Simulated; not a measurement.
# Bi2O9SrTa2, a composed functional: a self-consistent calculation at fixed positions

Program: an electronic-structure code (development build), plane waves with its own PAW datasets. The cell is strained, with displaced atoms. It was generated, and needn't be a real material.

## Input

Lengths are in Å, energies in eV and positions fractional. Keys for the starting density, mixing and convergence are left out.

```yaml
crystal:
  lattice:
    - [-2.00422617, 2.0255726, 12.86256819]
    - [2.02041759, -2.00035241, 12.86115796]
    - [2.00464384, 2.00077007, -12.85862897]
  atoms:
    - { symbol: Bi, position: [0.21128067, 0.18771551, 0.99795058] }
    - { symbol: Bi, position: [0.7819452, 0.77790933, 0.96741195] }
    - { symbol: O, position: [0.49965007, 0.49783231, 0.99975479] }
    - { symbol: O, position: [0.34723633, 0.33017326, 0.97932367] }
    - { symbol: O, position: [0.65948348, 0.64717991, 0.9965972] }
    - { symbol: Sr, position: [0.00494131, 0.00013816, 0.01499053] }
    - { symbol: O, position: [0.7534203, 0.2460651, 0.49424505] }
    - { symbol: O, position: [0.24438213, 0.74635729, 0.48499158] }
    - { symbol: O, position: [0.58150161, 0.07939063, 0.50837696] }
    - { symbol: O, position: [0.09201403, 0.57851406, 0.5177708] }
    - { symbol: O, position: [0.4257521, 0.90032, 0.47797985] }
    - { symbol: O, position: [0.90910845, 0.44492788, 0.50228981] }
    - { symbol: Ta, position: [0.4109683, 0.41367869, 0.99593562] }
    - { symbol: Ta, position: [0.5817905, 0.59570511, 0.00227391] }
kpoints:
  mp_grid: { grid: [5, 5, 6], shift: [0.5, 0.5, 0.0] }
magnetization:
  spin_polarized: false
scf:
  occupations: { method: fermi_dirac }
  lower_state_search: "off"
hamiltonian:
  pseudopotentials: { kind: paw }
  xc: { exchange: b88, correlation: lyp }
basis:
  ecutwfc: 420
```

## Result

- Free energy: -53453.7489 eV per cell, -3818.1249 eV per atom (its zero depends on the PAW datasets)
- Energy extrapolated to zero smearing: -53453.7263 eV per cell
- Valence electrons: 120
- k-points at the start of the run: 76
- Spin: not polarised

Electrons near each atom are the smooth valence density's integral over a sphere (radii in Å: Bi 1.40, O 0.95, Sr 1.40, Ta 1.40). The spheres may overlap, only waves up to 11 Å⁻¹ are summed, and the values aren't ionic charges.

| Atom | Electrons |
|---|---|
| Bi 1 | 12.44 |
| Bi 2 | 12.55 |
| O 3 | 5.68 |
| O 4 | 5.88 |
| O 5 | 5.81 |
| Sr 6 | 8.01 |
| O 7 | 5.63 |
| O 8 | 5.63 |
| O 9 | 5.75 |
| O 10 | 5.75 |
| O 11 | 5.79 |
| O 12 | 5.78 |
| Ta 13 | 12.34 |
| Ta 14 | 12.03 |

Long-wave Fourier components of the smooth valence density, as the integral over the cell of the density times exp(-iG·r), in electrons:

| h k l | d, Å | Re | Im |
|---|---|---|---|
| 1 1 -1 | 12.862 | 1.28 | 0.48 |
| 2 2 -2 | 6.431 | 5.69 | 1.60 |
| 3 3 -3 | 4.287 | -22.5 | 3.27 |
| 1 0 0 | 3.979 | -15.0 | -0.16 |
| 0 1 0 | 3.977 | -13.9 | 1.78 |
| 0 1 -1 | 3.977 | -12.0 | 0.72 |
| 1 0 -1 | 3.976 | -13.0 | -1.00 |
| 2 1 -1 | 3.647 | -3.38 | -0.92 |
| 1 2 -1 | 3.645 | -3.98 | -1.04 |
| 2 1 -2 | 3.642 | -2.81 | 0.21 |
| 1 2 -2 | 3.642 | -2.67 | -0.02 |
| 4 4 -4 | 3.216 | -11.5 | -0.19 |
| 3 2 -2 | 3.174 | 27.6 | 1.42 |
| 2 3 -2 | 3.172 | 26.7 | 0.99 |

This state isn't known to be the ground state.
